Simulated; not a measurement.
# TmS2Eu, r2SCAN: a self-consistent calculation at fixed positions

Program: an electronic-structure code (development build), plane waves with its own PAW datasets. The cell is a known structure type with other elements put in, at an estimated volume. It was generated, and needn't be a real material.

## Input

Lengths are in Å, energies in eV and positions fractional. Keys for the starting density, mixing and convergence are left out.

```yaml
crystal:
  lattice:
    - [4.047074, 0.0, 0.0]
    - [-2.023537, 3.50487, 0.0]
    - [-2.023537, 1.168287, 6.809851]
  atoms:
    - { symbol: Tm, position: [0.0, 0.0, 0.0] }
    - { symbol: S, position: [0.25731, 0.74269, 0.77193] }
    - { symbol: S, position: [0.74269, 0.25731, 0.22807] }
    - { symbol: Eu, position: [0.5, 0.5, 0.5] }
kpoints:
  mp_grid: { grid: [5, 5, 3], shift: [0.0, 0.0, 0.0] }
magnetization:
  spin_polarized: false
scf:
  occupations: { method: fermi_dirac }
  lower_state_search: standard
hamiltonian:
  pseudopotentials: { kind: paw }
  xc: r2scan
basis:
  ecutwfc: 500
```

## Result

- Free energy: -23516.0552 eV per cell, -5879.0138 eV per atom (its zero depends on the PAW datasets)
- Energy extrapolated to zero smearing: -23515.8452 eV per cell
- Valence electrons: 52
- k-points at the start of the run: 38 (the crystal's symmetry wasn't imposed)
- Spin: not polarised

Electrons near each atom are the smooth valence density's integral over a sphere (radii in Å: Tm 1.40, S 1.32, Eu 1.40). The spheres may overlap, only waves up to 11 Å⁻¹ are summed, and the values aren't ionic charges.

| Atom | Electrons |
|---|---|
| Tm 1 | 20.88 |
| S 2 | 5.42 |
| S 3 | 5.42 |
| Eu 4 | 14.72 |

Long-wave Fourier components of the smooth valence density, as its integral over the cell times exp(-iG·r), in electrons:

| h k l | d, Å | Re | Im |
|---|---|---|---|
| 0 0 1 | 6.810 | 7.59 | 0.00 |
| 0 1 0 | 3.454 | 5.91 | 0.00 |
| 1 0 0 | 3.454 | 5.91 | 0.00 |
| 1 -1 -1 | 3.454 | 5.91 | 0.00 |
| 0 0 2 | 3.405 | 21.3 | 0.00 |
| 0 1 1 | 3.315 | 20.9 | 0.00 |
| 1 0 -1 | 3.315 | 20.9 | 0.00 |
| 1 -1 0 | 3.315 | 20.9 | 0.00 |
| 0 1 -1 | 2.890 | 29.8 | 0.00 |
| 1 0 1 | 2.890 | 29.8 | 0.00 |
| 1 -1 -2 | 2.890 | 29.8 | 0.00 |
| 1 0 -2 | 2.660 | 5.15 | 0.00 |
| 1 -1 1 | 2.660 | 5.15 | 0.00 |
| 0 1 2 | 2.660 | 5.15 | 0.00 |

This state isn't known to be the ground state.
